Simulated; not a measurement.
# Mg2F3, PBE: a self-consistent calculation at fixed positions

Program: an electronic-structure code (development build), plane waves with its own PAW datasets. The cell is a known structure type with other elements put in, at an estimated volume. It was generated, and needn't be a real material.

## Input

Lengths are in Å, energies in eV and positions fractional. Keys for the starting density, mixing and convergence are left out.

```yaml
crystal:
  lattice:
    - [2.560383, 2.490954, 0.0]
    - [2.560383, -2.490954, 0.0]
    - [-1.30067, 0.0, -5.123182]
  atoms:
    - { symbol: Mg, position: [0.8087, 0.8087, 0.2011] }
    - { symbol: Mg, position: [0.1913, 0.1913, 0.7989] }
    - { symbol: F, position: [0.2989, 0.2989, 0.2615] }
    - { symbol: F, position: [0.7011, 0.7011, 0.7385] }
    - { symbol: F, position: [0.5, 0.5, 0.5] }
kpoints:
  mp_grid: { grid: [5, 5, 4], shift: [0.5, 0.5, 0.5] }
magnetization:
  spin_polarized: false
scf:
  occupations: { method: methfessel_paxton, width: 0.0157 }
  lower_state_search: "off"
hamiltonian:
  pseudopotentials: { kind: paw }
  xc: pbe
basis:
  ecutwfc: 420
```

## Result

- Free energy: -6263.4615 eV per cell, -1252.6923 eV per atom (its zero depends on the PAW datasets)
- Energy extrapolated to zero smearing: -6263.4615 eV per cell
- Valence electrons: 41
- k-points at the start of the run: 30
- Spin: not polarised

Electrons near each atom are the smooth valence density's integral over a sphere (radii in Å: Mg 1.40, F 0.96). The spheres may overlap, only waves up to 11 Å⁻¹ are summed, and the values aren't ionic charges.

| Atom | Electrons |
|---|---|
| Mg 1 | 8.83 |
| Mg 2 | 8.83 |
| F 3 | 6.85 |
| F 4 | 6.85 |
| F 5 | 7.03 |

Long-wave Fourier components of the smooth valence density, as its integral over the cell times exp(-iG·r), in electrons:

| h k l | d, Å | Re | Im |
|---|---|---|---|
| 0 0 1 | 5.123 | -2.00 | 0.00 |
| 0 1 0 | 3.516 | -3.64 | 0.00 |
| 1 0 0 | 3.516 | -3.64 | 0.00 |
| 0 1 -1 | 3.168 | 4.88 | 0.00 |
| 1 0 -1 | 3.168 | 4.88 | 0.00 |
| 0 1 1 | 2.689 | 8.92 | 0.00 |
| 1 0 1 | 2.689 | 8.92 | 0.00 |
| 0 0 2 | 2.562 | -15.5 | 0.00 |
| 1 -1 0 | 2.491 | 27.3 | 0.00 |
| 1 1 -1 | 2.486 | -20.8 | 0.00 |
| 1 1 0 | 2.482 | -12.7 | 0.00 |
| 0 1 -2 | 2.267 | -13.2 | 0.00 |
| 1 0 -2 | 2.267 | -13.2 | 0.00 |
| 1 -1 1 | 2.240 | -1.21 | 0.00 |

This state isn't known to be the ground state.
